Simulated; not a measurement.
# Ba2CuWO6, PBE: a self-consistent calculation at fixed positions

Program: an electronic-structure code (development build), plane waves with its own PAW datasets. The cell is a slab in vacuum. It was generated, and needn't be a real material.

## Input

Lengths are in Å, energies in eV and positions fractional. Keys for the starting density, mixing and convergence are left out.

```yaml
crystal:
  lattice:
    - [5.409337, 0.0, 0.0]
    - [2.665971, 5.064388, 0.0]
    - [0.0, 0.0, 17.019344]
  atoms:
    - { symbol: Ba, position: [0.0175, 0.884793, 0.224393] }
    - { symbol: Ba, position: [0.654769, 0.589776, 0.106554] }
    - { symbol: Cu, position: [0.973484, 0.945945, 0.030959], spin: 1.0 }
    - { symbol: W, position: [0.320135, 0.256465, 0.172692], spin: 1.0 }
    - { symbol: O, position: [0.189195, 0.095232, 0.093577] }
    - { symbol: O, position: [0.642373, 0.110855, 0.092035] }
    - { symbol: O, position: [0.470382, 0.418322, 0.239702] }
    - { symbol: O, position: [0.015536, 0.379695, 0.226686] }
    - { symbol: O, position: [0.179875, 0.574848, 0.105449] }
    - { symbol: O, position: [0.500455, 0.963411, 0.224484] }
kpoints:
  mp_grid: { grid: [4, 4, 1], shift: [0.0, 0.0, 0.0] }
magnetization:
  spin_polarized: true
scf:
  occupations: { method: cold, width: 0.2225 }
hamiltonian:
  pseudopotentials: { kind: paw }
  xc: pbe
basis:
  ecutwfc: 420
```

## Result

- Free energy: -32316.9196 eV per cell, -3231.6920 eV per atom (its zero depends on the PAW datasets)
- Energy extrapolated to zero smearing: -32316.9535 eV per cell
- Valence electrons: 89
- k-points at the start of the run: 10
- Spin: collinear
- Total spin moment of the cell: about 1.1 μB

Electrons near each atom are the smooth valence density's integral over a sphere (radii in Å: Ba 1.40, Cu 1.40, W 1.40, O 0.95). The spheres may overlap, only waves up to 11 Å⁻¹ are summed, and the values aren't ionic charges. The spin moments are the program's own, from other spheres that don't overlap.

| Atom | Electrons | Spin moment, μB |
|---|---|---|
| Ba 1 | 7.42 | 0.00 |
| Ba 2 | 7.42 | 0.00 |
| Cu 3 | 18.45 | 0.33 |
| W 4 | 14.32 | -0.01 |
| O 5 | 5.68 | 0.17 |
| O 6 | 5.63 | 0.26 |
| O 7 | 5.69 | 0.10 |
| O 8 | 5.84 | 0.03 |
| O 9 | 5.71 | 0.10 |
| O 10 | 5.86 | 0.03 |

Long-wave Fourier components of the smooth valence density, as its integral over the cell times exp(-iG·r), in electrons:

| h k l | d, Å | Re | Im |
|---|---|---|---|
| 0 0 1 | 17.019 | 50.7 | -59.2 |
| 0 0 2 | 8.510 | -7.42 | -49.1 |
| 0 0 3 | 5.673 | -13.3 | -9.12 |
| 0 1 0 | 5.064 | 15.2 | -6.70 |
| 0 1 1 | 4.854 | 6.23 | -2.40 |
| 0 1 -1 | 4.854 | 24.6 | 2.11 |
| 1 0 0 | 4.787 | 10.2 | -9.40 |
| 1 1 0 | 4.756 | 4.41 | 14.8 |
| 1 0 1 | 4.608 | 2.63 | -0.91 |
| 1 0 -1 | 4.608 | 22.7 | -4.08 |
| 1 1 1 | 4.581 | 16.7 | 15.8 |
| 1 1 -1 | 4.581 | 1.41 | 4.11 |
| 0 1 2 | 4.352 | 8.84 | 5.22 |
| 0 1 -2 | 4.352 | 21.2 | 15.9 |

This state isn't known to be the ground state.
